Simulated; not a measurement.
# C4H8Cl4F4, PBE: a self-consistent calculation at fixed positions

Program: an electronic-structure code (development build), plane waves with its own PAW datasets. The cell is a slab in vacuum. It was generated, and needn't be a real material.

## Input

Lengths are in Å, energies in eV and positions fractional. Keys for the starting density, mixing and convergence are left out.

```yaml
crystal:
  lattice:
    - [5.01048, 0.0, 0.0]
    - [-2.163406, 6.424466, 0.0]
    - [0.0, 0.0, 15.658692]
  atoms:
    - { symbol: C, position: [0.352337, 0.193077, 0.076142] }
    - { symbol: C, position: [0.355656, 0.19772, 0.341312] }
    - { symbol: C, position: [0.656004, 0.802957, 0.205205] }
    - { symbol: C, position: [0.652754, 0.803346, 0.472248] }
    - { symbol: H, position: [0.298783, 0.154347, 0.009004] }
    - { symbol: H, position: [0.298231, 0.152336, 0.272149] }
    - { symbol: H, position: [0.696804, 0.841794, 0.139623] }
    - { symbol: H, position: [0.708303, 0.844324, 0.405275] }
    - { symbol: H, position: [0.569933, 0.271476, 0.085119] }
    - { symbol: H, position: [0.572261, 0.265432, 0.351538] }
    - { symbol: H, position: [0.44441, 0.733669, 0.217587] }
    - { symbol: H, position: [0.438684, 0.737168, 0.48165] }
    - { symbol: Cl, position: [0.168628, 0.370529, 0.112517] }
    - { symbol: Cl, position: [0.166251, 0.360159, 0.379633] }
    - { symbol: Cl, position: [0.825, 0.635656, 0.241951] }
    - { symbol: Cl, position: [0.82557, 0.632577, 0.506229] }
    - { symbol: F, position: [0.270318, 0.016587, 0.122348] }
    - { symbol: F, position: [0.264418, 0.012002, 0.388586] }
    - { symbol: F, position: [0.736412, 0.988007, 0.257143] }
    - { symbol: F, position: [0.72707, 0.978859, 0.523288] }
kpoints:
  mp_grid: { grid: [4, 3, 1], shift: [0.0, 0.0, 0.0] }
magnetization:
  spin_polarized: false
scf:
  occupations: { method: fermi_dirac }
  lower_state_search: "off"
hamiltonian:
  pseudopotentials: { kind: paw }
  xc: pbe
basis:
  ecutwfc: 420
```

## Result

- Free energy: -8682.5703 eV per cell, -434.1285 eV per atom (its zero depends on the PAW datasets)
- Energy extrapolated to zero smearing: -8682.5703 eV per cell
- Valence electrons: 80
- k-points at the start of the run: 7
- Spin: not polarised

Electrons near each atom are the smooth valence density's integral over a sphere (radii in Å: C 1.06, H 0.66, Cl 1.28, F 0.96). The spheres may overlap, only waves up to 11 Å⁻¹ are summed, and the values aren't ionic charges.

| Atom | Electrons |
|---|---|
| C 1 | 4.82 |
| C 2 | 4.64 |
| C 3 | 4.71 |
| C 4 | 4.82 |
| H 5 | 0.88 |
| H 6 | 0.83 |
| H 7 | 0.91 |
| H 8 | 0.87 |
| H 9 | 0.92 |
| H 10 | 0.94 |
| H 11 | 0.96 |
| H 12 | 0.96 |
| Cl 13 | 6.30 |
| Cl 14 | 6.35 |
| Cl 15 | 6.41 |
| Cl 16 | 6.40 |
| F 17 | 6.85 |
| F 18 | 6.79 |
| F 19 | 6.76 |
| F 20 | 6.81 |

Long-wave Fourier components of the smooth valence density, as its integral over the cell times exp(-iG·r), in electrons:

| h k l | d, Å | Re | Im |
|---|---|---|---|
| 0 0 1 | 15.659 | -15.2 | -45.0 |
| 0 0 2 | 7.829 | 3.82 | -2.88 |
| 0 1 0 | 6.425 | 16.6 | 0.22 |
| 0 1 1 | 5.944 | -6.34 | -19.1 |
| 0 1 -1 | 5.944 | -1.25 | -0.88 |
| 0 0 3 | 5.220 | -13.2 | -8.48 |
| 0 1 2 | 4.966 | 2.71 | -1.40 |
| 0 1 -2 | 4.966 | -1.70 | -0.35 |
| 1 0 0 | 4.748 | -3.99 | 0.53 |
| 1 -1 0 | 4.581 | 14.6 | 0.01 |
| 1 0 1 | 4.544 | -5.06 | -11.4 |
| 1 0 -1 | 4.544 | 3.97 | -16.1 |
| 1 -1 1 | 4.396 | -3.65 | -13.8 |
| 1 -1 -1 | 4.396 | -0.47 | 3.13 |

This state isn't known to be the ground state.
